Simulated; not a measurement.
# Tl3Pt3, PBE: a self-consistent calculation at fixed positions

Program: an electronic-structure code (development build), plane waves with its own PAW datasets. The cell is strained, with displaced atoms. It was generated, and needn't be a real material.

## Input

Lengths are in Å, energies in eV and positions fractional. Keys for the starting density, mixing and convergence are left out.

```yaml
crystal:
  lattice:
    - [2.916586, 4.905283, -0.017865]
    - [-2.852439, 4.868248, 0.012019]
    - [-0.024734, -0.002794, 4.529491]
  atoms:
    - { symbol: Tl, position: [0.494293, 0.494282, 0.996181] }
    - { symbol: Tl, position: [0.506286, 0.003564, 0.986008] }
    - { symbol: Tl, position: [0.007005, 0.499202, 0.005024] }
    - { symbol: Pt, position: [0.99719, 0.022961, 0.019127] }
    - { symbol: Pt, position: [0.336646, 0.324181, 0.502906] }
    - { symbol: Pt, position: [0.682524, 0.644177, 0.508439] }
kpoints:
  mp_grid: { grid: [4, 4, 4], shift: [0.0, 0.0, 0.0] }
magnetization:
  spin_polarized: false
scf:
  occupations: { method: fermi_dirac }
  lower_state_search: "off"
hamiltonian:
  pseudopotentials: { kind: paw }
  xc: pbe
basis:
  ecutwfc: 420
```

## Result

- Free energy: -71897.1609 eV per cell, -11982.8602 eV per atom (its zero depends on the PAW datasets)
- Energy extrapolated to zero smearing: -71897.1115 eV per cell
- Valence electrons: 93
- k-points at the start of the run: 36
- Spin: not polarised

Electrons near each atom are the smooth valence density's integral over a sphere (radii in Å: Tl 1.40, Pt 1.40). The spheres may overlap, only waves up to 11 Å⁻¹ are summed, and the values aren't ionic charges.

| Atom | Electrons |
|---|---|
| Tl 1 | 11.58 |
| Tl 2 | 11.55 |
| Tl 3 | 11.57 |
| Pt 4 | 16.87 |
| Pt 5 | 16.95 |
| Pt 6 | 16.89 |

Long-wave Fourier components of the smooth valence density, as its integral over the cell times exp(-iG·r), in electrons:

| h k l | d, Å | Re | Im |
|---|---|---|---|
| 1 0 0 | 4.996 | -8.89 | 0.69 |
| 0 1 0 | 4.940 | -11.0 | -4.34 |
| 1 1 0 | 4.886 | -9.87 | -0.73 |
| 0 0 1 | 4.529 | 14.0 | 0.10 |
| 1 0 -1 | 3.372 | 15.8 | 2.16 |
| 0 1 1 | 3.353 | 16.3 | -2.11 |
| 1 0 1 | 3.339 | 14.8 | -3.64 |
| 0 1 -1 | 3.324 | 17.1 | 0.24 |
| 1 1 -1 | 3.324 | 15.7 | 2.33 |
| 1 1 1 | 3.320 | 16.0 | -1.80 |
| 1 -1 0 | 2.884 | 24.4 | -1.16 |
| 2 1 0 | 2.852 | 24.5 | -2.40 |
| 1 2 0 | 2.821 | 23.8 | -0.33 |
| 2 0 0 | 2.498 | 15.3 | 1.03 |

This state isn't known to be the ground state.
